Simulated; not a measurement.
# FeNiCu2S4, r2SCAN: a self-consistent calculation at fixed positions

Program: an electronic-structure code (development build), plane waves with its own PAW datasets. The cell is a known structure type with other elements put in, at an estimated volume. It was generated, and needn't be a real material.

## Input

Lengths are in Å, energies in eV and positions fractional. Keys for the starting density, mixing and convergence are left out.

```yaml
crystal:
  lattice:
    - [0.0, 5.21451458, 0.0]
    - [5.21451458, 0.0, 0.0]
    - [2.6072568, 2.6072568, -5.12139862]
  atoms:
    - { symbol: Fe, position: [0.0, 0.0, 0.0] }
    - { symbol: Ni, position: [0.5, 0.5, 0.0] }
    - { symbol: Cu, position: [0.25, 0.75, 0.5] }
    - { symbol: Cu, position: [0.75, 0.25, 0.5] }
    - { symbol: S, position: [0.377, 0.377, 0.736] }
    - { symbol: S, position: [0.623, 0.113, 0.264] }
    - { symbol: S, position: [0.887, 0.887, 0.736] }
    - { symbol: S, position: [0.113, 0.623, 0.264] }
kpoints:
  mp_grid: { grid: [4, 4, 4], shift: [0.0, 0.0, 0.0] }
magnetization:
  spin_polarized: false
scf:
  occupations: { method: fermi_dirac }
  lower_state_search: "off"
hamiltonian:
  pseudopotentials: { kind: paw }
  xc: r2scan
basis:
  ecutwfc: 500
```

## Result

- Free energy: -27218.7399 eV per cell, -3402.3425 eV per atom (its zero depends on the PAW datasets)
- Energy extrapolated to zero smearing: -27218.6270 eV per cell
- Valence electrons: 96
- k-points at the start of the run: 13
- Spin: not polarised

Electrons near each atom are the smooth valence density's integral over a sphere (radii in Å: Fe 1.40, Ni 1.38, Cu 1.40, S 1.32). The spheres may overlap, only waves up to 11 Å⁻¹ are summed, and the values aren't ionic charges.

| Atom | Electrons |
|---|---|
| Fe 1 | 15.80 |
| Ni 2 | 17.56 |
| Cu 3 | 19.05 |
| Cu 4 | 19.05 |
| S 5 | 5.53 |
| S 6 | 5.53 |
| S 7 | 5.53 |
| S 8 | 5.53 |

Long-wave Fourier components of the smooth valence density, as its integral over the cell times exp(-iG·r), in electrons:

| h k l | d, Å | Re | Im |
|---|---|---|---|
| 0 0 1 | 5.121 | -5.66 | 0.00 |
| 0 1 0 | 4.647 | -1.78 | 0.00 |
| 1 0 0 | 4.647 | -1.78 | 0.00 |
| 0 1 1 | 4.647 | -1.78 | 0.00 |
| 1 0 1 | 4.647 | -1.78 | 0.00 |
| 1 -1 0 | 3.687 | -4.16 | 0.00 |
| 1 1 1 | 3.687 | -4.16 | 0.00 |
| 1 1 0 | 2.992 | 53.9 | 10.3 |
| 1 1 2 | 2.992 | 53.9 | -10.3 |
| 1 -1 1 | 2.992 | 53.9 | 10.3 |
| 1 -1 -1 | 2.992 | 53.9 | -10.3 |
| 0 1 2 | 2.856 | -2.45 | 0.00 |
| 0 1 -1 | 2.856 | -2.45 | 0.00 |
| 1 0 2 | 2.856 | -2.45 | 0.00 |

This state isn't known to be the ground state.
